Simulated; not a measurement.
# Ag4Al4O8, r2SCAN: a self-consistent calculation at fixed positions

Program: an electronic-structure code (development build), plane waves with its own PAW datasets. The cell is a slab in vacuum. It was generated, and needn't be a real material.

## Input

Lengths are in Å, energies in eV and positions fractional. Keys for the starting density, mixing and convergence are left out.

```yaml
crystal:
  lattice:
    - [11.470506, 0.0, 0.0]
    - [0.036261, 2.860926, 0.0]
    - [0.0, 0.0, 15.879265]
  atoms:
    - { symbol: Ag, position: [0.245495, 0.888049, 0.081131] }
    - { symbol: Ag, position: [0.253831, 0.437294, 0.23123] }
    - { symbol: Ag, position: [0.749059, 0.41586, 0.024819] }
    - { symbol: Ag, position: [0.766354, 0.907043, 0.18324] }
    - { symbol: Al, position: [0.005264, 0.407243, 0.13338] }
    - { symbol: Al, position: [0.009889, 0.926379, 0.299273] }
    - { symbol: Al, position: [0.503964, 0.417133, 0.138177] }
    - { symbol: Al, position: [0.499715, 0.91758, 0.292221] }
    - { symbol: O, position: [0.080437, 0.901408, 0.077012] }
    - { symbol: O, position: [0.086448, 0.457431, 0.242959] }
    - { symbol: O, position: [0.588361, 0.383941, 0.032952] }
    - { symbol: O, position: [0.587305, 0.929939, 0.193912] }
    - { symbol: O, position: [0.436065, 0.922393, 0.081775] }
    - { symbol: O, position: [0.43584, 0.413859, 0.234812] }
    - { symbol: O, position: [0.91666, 0.408988, 0.026197] }
    - { symbol: O, position: [0.933551, 0.878519, 0.175838] }
kpoints:
  mp_grid: { grid: [2, 6, 1], shift: [0.0, 0.0, 0.0] }
magnetization:
  spin_polarized: false
scf:
  occupations: { method: fermi_dirac }
  lower_state_search: "off"
hamiltonian:
  pseudopotentials: { kind: paw }
  xc: r2scan
basis:
  ecutwfc: 500
```

## Result

- Free energy: -37122.0033 eV per cell, -2320.1252 eV per atom (its zero depends on the PAW datasets)
- Energy extrapolated to zero smearing: -37121.8988 eV per cell
- Valence electrons: 136
- k-points at the start of the run: 8
- Spin: not polarised

Electrons near each atom are the smooth valence density's integral over a sphere (radii in Å: Ag 1.40, Al 1.40, O 0.95). The spheres may overlap, only waves up to 11 Å⁻¹ are summed, and the values aren't ionic charges.

| Atom | Electrons |
|---|---|
| Ag 1 | 18.31 |
| Ag 2 | 18.39 |
| Ag 3 | 18.51 |
| Ag 4 | 18.37 |
| Al 5 | 4.27 |
| Al 6 | 2.49 |
| Al 7 | 4.39 |
| Al 8 | 3.04 |
| O 9 | 5.79 |
| O 10 | 5.90 |
| O 11 | 5.59 |
| O 12 | 5.89 |
| O 13 | 5.72 |
| O 14 | 5.97 |
| O 15 | 5.54 |
| O 16 | 5.97 |

Long-wave Fourier components of the smooth valence density, as its integral over the cell times exp(-iG·r), in electrons:

| h k l | d, Å | Re | Im |
|---|---|---|---|
| 0 0 1 | 15.879 | 74.5 | -87.7 |
| 1 0 0 | 11.470 | 1.66 | 0.76 |
| 1 0 1 | 9.298 | -7.94 | 9.71 |
| 1 0 -1 | 9.298 | 10.6 | 11.1 |
| 0 0 2 | 7.940 | -9.47 | -64.0 |
| 1 0 2 | 6.528 | 1.24 | 15.8 |
| 1 0 -2 | 6.528 | 0.46 | 18.0 |
| 2 0 0 | 5.735 | -34.0 | 0.08 |
| 2 0 1 | 5.394 | -22.7 | 19.5 |
| 2 0 -1 | 5.394 | -24.1 | -19.7 |
| 0 0 3 | 5.293 | -8.77 | -5.45 |
| 1 0 3 | 4.806 | 2.19 | 3.18 |
| 1 0 -3 | 4.806 | -3.16 | 5.97 |
| 2 0 2 | 4.649 | -0.59 | 17.7 |

This state isn't known to be the ground state.
